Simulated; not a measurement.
# C2H4, a composed functional: a self-consistent calculation at fixed positions

Program: an electronic-structure code (development build), plane waves with its own PAW datasets. The system is an isolated atom, molecule or cluster in a periodic box.

## Input

Lengths are in Å, energies in eV and positions fractional. Keys for the starting density, mixing and convergence are left out.

```yaml
crystal:
  lattice:
    - [11.519068, 0.0, 0.0]
    - [0.0, 11.017087, 0.0]
    - [0.0, 0.0, 12.143372]
  atoms:
    - { symbol: C, position: [0.471058088, 0.492389998, 0.542980939] }
    - { symbol: C, position: [0.534170494, 0.508452446, 0.458376238] }
    - { symbol: H, position: [0.409599306, 0.428262232, 0.559366253] }
    - { symbol: H, position: [0.4992702, 0.565763332, 0.611458635] }
    - { symbol: H, position: [0.590400694, 0.571737768, 0.435689247] }
    - { symbol: H, position: [0.504339816, 0.446853917, 0.388541365] }
kpoints:
  mp_grid: { grid: [1, 1, 1], shift: [0.0, 0.0, 0.0] }
magnetization:
  spin_polarized: false
scf:
  occupations: { method: fermi_dirac, width: 0.0201 }
  lower_state_search: "off"
hamiltonian:
  pseudopotentials: { kind: paw }
  xc:
    exchange: { pbe: { weight: 1.0, kappa: 0.803, mu: 0.1839 } }
    correlation: pbesol
basis:
  ecutwfc: 420
```

## Result

- Free energy: -562.4128 eV per cell, -93.7355 eV per atom (its zero depends on the PAW datasets)
- Energy extrapolated to zero smearing: -562.4128 eV per cell
- Valence electrons: 12
- k-points at the start of the run: 1
- Spin: not polarised

Electrons near each atom are the smooth valence density's integral over a sphere (radii in Å: C 1.06, H 0.66). The spheres may overlap, only waves up to 11 Å⁻¹ are summed, and the values aren't ionic charges.

| Atom | Electrons |
|---|---|
| C 1 | 4.66 |
| C 2 | 4.76 |
| H 3 | 0.95 |
| H 4 | 0.75 |
| H 5 | 1.00 |
| H 6 | 0.82 |

Long-wave Fourier components of the smooth valence density, as its integral over the cell times exp(-iG·r), in electrons:

| h k l | d, Å | Re | Im |
|---|---|---|---|
| 0 0 1 | 12.143 | -10.8 | 0.01 |
| 1 0 0 | 11.519 | -11.1 | 0.15 |
| 0 1 0 | 11.017 | -11.2 | 0.09 |
| 1 0 1 | 8.357 | 10.7 | -0.15 |
| 1 0 -1 | 8.357 | 9.22 | -0.12 |
| 0 1 1 | 8.159 | 10.0 | -0.06 |
| 0 1 -1 | 8.159 | 10.1 | -0.07 |
| 1 1 0 | 7.962 | 10.0 | -0.23 |
| 1 -1 0 | 7.962 | 10.8 | -0.06 |
| 1 1 1 | 6.658 | -9.60 | 0.20 |
| 1 1 -1 | 6.658 | -8.36 | 0.18 |
| 1 -1 1 | 6.658 | -10.5 | 0.07 |
| 1 -1 -1 | 6.658 | -8.98 | 0.07 |
| 0 0 2 | 6.072 | 7.65 | -0.01 |

This state isn't known to be the ground state.
